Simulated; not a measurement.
# SrO6B2InN, r2SCAN: a self-consistent calculation at fixed positions

Program: an electronic-structure code (development build), plane waves with its own PAW datasets. The cell is a crystal's, with a point defect. It was generated, and needn't be a real material.

## Input

Lengths are in Å, energies in eV and positions fractional. Keys for the starting density, mixing and convergence are left out.

```yaml
crystal:
  lattice:
    - [2.474869, 4.365166, -0.041724]
    - [-2.499996, 4.379673, 0.019397]
    - [-2.560762, 1.450142, 5.753113]
  atoms:
    - { symbol: Sr, position: [0.00241, 0.993146, 0.007377] }
    - { symbol: O, position: [0.458837, 0.219962, 0.737825] }
    - { symbol: O, position: [0.316985, 0.726159, 0.740633] }
    - { symbol: O, position: [0.961919, 0.585833, 0.741746] }
    - { symbol: O, position: [0.5333, 0.781998, 0.263639] }
    - { symbol: O, position: [0.668963, 0.285395, 0.257707] }
    - { symbol: O, position: [0.050143, 0.403594, 0.261864] }
    - { symbol: B, position: [0.260672, 0.478578, 0.785893] }
    - { symbol: B, position: [0.728383, 0.529568, 0.210446] }
    - { symbol: In, position: [0.503928, 0.99104, 0.501151] }
    - { symbol: "N", position: [0.779525, 0.389585, 0.508398] }
kpoints:
  mp_grid: { grid: [4, 5, 3], shift: [0.5, 0.5, 0.5] }
magnetization:
  spin_polarized: false
scf:
  occupations: { method: fermi_dirac }
  lower_state_search: "off"
hamiltonian:
  pseudopotentials: { kind: paw }
  xc: r2scan
total_charge: 1
basis:
  ecutwfc: 500
```

## Result

- Free energy: -13282.4560 eV per cell, -1207.4960 eV per atom (its zero depends on the PAW datasets)
- Energy extrapolated to zero smearing: -13282.3655 eV per cell
- Valence electrons: 69
- k-points at the start of the run: 30
- Spin: not polarised

Electrons near each atom are the smooth valence density's integral over a sphere (radii in Å: Sr 1.40, O 0.95, B 1.15, In 1.40, N 1.02). The spheres may overlap, only waves up to 11 Å⁻¹ are summed, and the values aren't ionic charges.

| Atom | Electrons |
|---|---|
| Sr 1 | 7.95 |
| O 2 | 5.84 |
| O 3 | 5.86 |
| O 4 | 5.90 |
| O 5 | 5.87 |
| O 6 | 5.85 |
| O 7 | 5.83 |
| B 8 | 6.03 |
| B 9 | 5.88 |
| In 10 | 11.43 |
| N 11 | 4.33 |

Long-wave Fourier components of the smooth valence density, as its integral over the cell times exp(-iG·r), in electrons:

| h k l | d, Å | Re | Im |
|---|---|---|---|
| 0 0 1 | 5.725 | -8.64 | 0.24 |
| 1 1 0 | 4.242 | -5.51 | -3.36 |
| 0 1 1 | 4.221 | -5.48 | 1.95 |
| 1 0 0 | 4.159 | -7.25 | 2.99 |
| 1 0 -1 | 3.891 | 3.01 | -4.01 |
| 1 1 1 | 3.888 | 1.26 | 3.31 |
| 0 1 0 | 3.841 | 0.29 | -1.83 |
| 0 1 2 | 3.079 | 19.8 | -1.53 |
| 1 1 -1 | 3.071 | 21.7 | 3.58 |
| 1 0 1 | 3.007 | 21.5 | -2.96 |
| 0 0 2 | 2.862 | -13.6 | -0.73 |
| 1 0 -2 | 2.718 | 1.41 | 3.82 |
| 1 1 2 | 2.694 | 2.27 | -3.43 |
| 0 1 -1 | 2.668 | 3.62 | 1.86 |

This state isn't known to be the ground state.
